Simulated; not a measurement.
# N2H2Te4, a composed functional: a self-consistent calculation at fixed positions

Program: an electronic-structure code (development build), plane waves with its own PAW datasets. The cell is a known structure type with other elements put in, then strained and with its atoms displaced. It was generated, and needn't be a real material.

## Input

Lengths are in Å, energies in eV and positions fractional. Keys for the starting density, mixing and convergence are left out.

```yaml
crystal:
  lattice:
    - [4.629798, -0.024928, -0.046165]
    - [-0.021498, 4.029546, -0.017243]
    - [-0.062315, -0.029044, 6.620263]
  atoms:
    - { symbol: "N", position: [0.986314, 0.983506, 0.003417] }
    - { symbol: "N", position: [0.00655, 0.011272, 0.502056] }
    - { symbol: H, position: [0.49689, 0.479547, 0.981798] }
    - { symbol: H, position: [0.513377, 0.519358, 0.503846] }
    - { symbol: Te, position: [0.646505, 0.000501, 0.245764] }
    - { symbol: Te, position: [0.382878, 0.010368, 0.752586] }
    - { symbol: Te, position: [0.124921, 0.518556, 0.261557] }
    - { symbol: Te, position: [0.879413, 0.500028, 0.742349] }
kpoints:
  mp_grid: { grid: [3, 3, 2], shift: [0, 0, 0] }
magnetization:
  spin_polarized: false
scf:
  occupations: { method: fermi_dirac }
hamiltonian:
  pseudopotentials: { kind: paw }
  xc:
    exchange: pbe
    correlation: pbe
    exx: { coeff: 0.435, omega: 0.292 }
basis:
  ecutwfc: 420
```

## Result

The hybrid ran on the mesh above. Its free energy and density were then corrected to a 4×5×3 mesh, by adding the change that a PBE run showed between the two meshes.

- Free energy: -28736.9657 eV per cell, -3592.1207 eV per atom (its zero depends on the PAW datasets)
- Valence electrons: 76
- k-points at the start of the run: 10
- Spin: not polarised

Electrons near each atom are the smooth valence density's integral over a sphere (radii in Å: N 1.02, H 0.66, Te 1.40). The spheres may overlap, only waves up to 11 Å⁻¹ are summed, and the values aren't ionic charges.

| Atom | Electrons |
|---|---|
| N 1 | 4.53 |
| N 2 | 4.56 |
| H 3 | 0.51 |
| H 4 | 0.53 |
| Te 5 | 13.99 |
| Te 6 | 13.94 |
| Te 7 | 13.82 |
| Te 8 | 13.82 |

Long-wave Fourier components of the smooth valence density, as its integral over the cell times exp(-iG·r), in electrons:

| h k l | d, Å | Re | Im |
|---|---|---|---|
| 0 0 1 | 6.619 | -1.07 | 0.12 |
| 1 0 0 | 4.629 | 7.79 | 1.53 |
| 0 1 0 | 4.029 | 6.54 | 0.66 |
| 1 0 -1 | 3.829 | -2.15 | 2.14 |
| 1 0 1 | 3.759 | -0.36 | -0.71 |
| 0 1 -1 | 3.455 | -0.17 | 0.57 |
| 0 1 1 | 3.428 | 3.53 | 0.16 |
| 0 0 2 | 3.310 | -31.4 | 0.16 |
| 1 -1 0 | 3.056 | -18.4 | 0.05 |
| 1 1 0 | 3.023 | -17.6 | 2.74 |
| 1 -1 -1 | 2.781 | -23.8 | -0.05 |
| 1 1 -1 | 2.770 | -24.4 | 3.44 |
| 1 -1 1 | 2.768 | 24.7 | -0.47 |
| 1 1 1 | 2.730 | 24.9 | -1.40 |

This state isn't known to be the ground state.
